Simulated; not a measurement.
# Cu5Ce, PBE: a self-consistent calculation at fixed positions

Program: an electronic-structure code (development build), plane waves with its own PAW datasets. The cell is a known structure type with other elements put in, at an estimated volume. It was generated, and needn't be a real material.

## Input

Lengths are in Å, energies in eV and positions fractional. Keys for the starting density, mixing and convergence are left out.

```yaml
crystal:
  lattice:
    - [0.0, 3.5589603, 3.5589603]
    - [3.5589603, 0.0, 3.5589603]
    - [3.5589603, 3.5589603, 0.0]
  atoms:
    - { symbol: Cu, position: [0.625, 0.625, 0.625] }
    - { symbol: Cu, position: [0.125, 0.625, 0.625] }
    - { symbol: Cu, position: [0.625, 0.625, 0.125] }
    - { symbol: Cu, position: [0.625, 0.125, 0.625] }
    - { symbol: Cu, position: [0.25, 0.25, 0.25] }
    - { symbol: Ce, position: [0.0, 0.0, 0.0] }
kpoints:
  mp_grid: { grid: [5, 5, 5], shift: [0.0, 0.0, 0.0] }
magnetization:
  spin_polarized: true
scf:
  occupations: { method: gaussian, width: 0.0123 }
hamiltonian:
  pseudopotentials: { kind: paw }
  xc: pbe
basis:
  ecutwfc: 420
```

## Result

- Free energy: -39702.1717 eV per cell, -6617.0286 eV per atom (its zero depends on the PAW datasets)
- Energy extrapolated to zero smearing: -39702.1714 eV per cell
- Valence electrons: 107
- k-points at the start of the run: 10
- Spin: collinear
- Total spin moment of the cell: about 0.1 μB

Electrons near each atom are the smooth valence density's integral over a sphere (radii in Å: Cu 1.40, Ce 1.40). The spheres may overlap, only waves up to 11 Å⁻¹ are summed, and the values aren't ionic charges. The spin moments are the program's own, from other spheres that don't overlap.

| Atom | Electrons | Spin moment, μB |
|---|---|---|
| Cu 1 | 18.77 | 0.00 |
| Cu 2 | 18.77 | 0.00 |
| Cu 3 | 18.77 | 0.00 |
| Cu 4 | 18.77 | 0.00 |
| Cu 5 | 18.35 | 0.00 |
| Ce 6 | 9.42 | 0.03 |

Long-wave Fourier components of the smooth valence density, as the integral over the cell of the density times exp(-iG·r), in electrons:

| h k l | d, Å | Re | Im |
|---|---|---|---|
| 1 1 1 | 4.109 | -16.1 | -6.75 |
| 0 0 1 | 4.109 | -16.1 | 6.75 |
| 0 1 0 | 4.109 | -16.1 | 6.75 |
| 1 0 0 | 4.109 | -16.1 | 6.75 |
| 0 1 1 | 3.559 | -9.75 | 0.00 |
| 1 0 1 | 3.559 | -9.75 | 0.00 |
| 1 1 0 | 3.559 | -9.75 | 0.00 |
| 1 1 2 | 2.517 | 16.4 | 0.00 |
| 1 2 1 | 2.517 | 16.4 | 0.00 |
| 1 -1 0 | 2.517 | 16.4 | 0.00 |
| 2 1 1 | 2.517 | 16.4 | 0.00 |
| 0 1 -1 | 2.517 | 16.4 | 0.00 |
| 1 0 -1 | 2.517 | 16.4 | 0.00 |
| 0 2 1 | 2.146 | 18.9 | 28.9 |

This state isn't known to be the ground state. An open f shell has many self-consistent states, and a run often ends in a higher one.
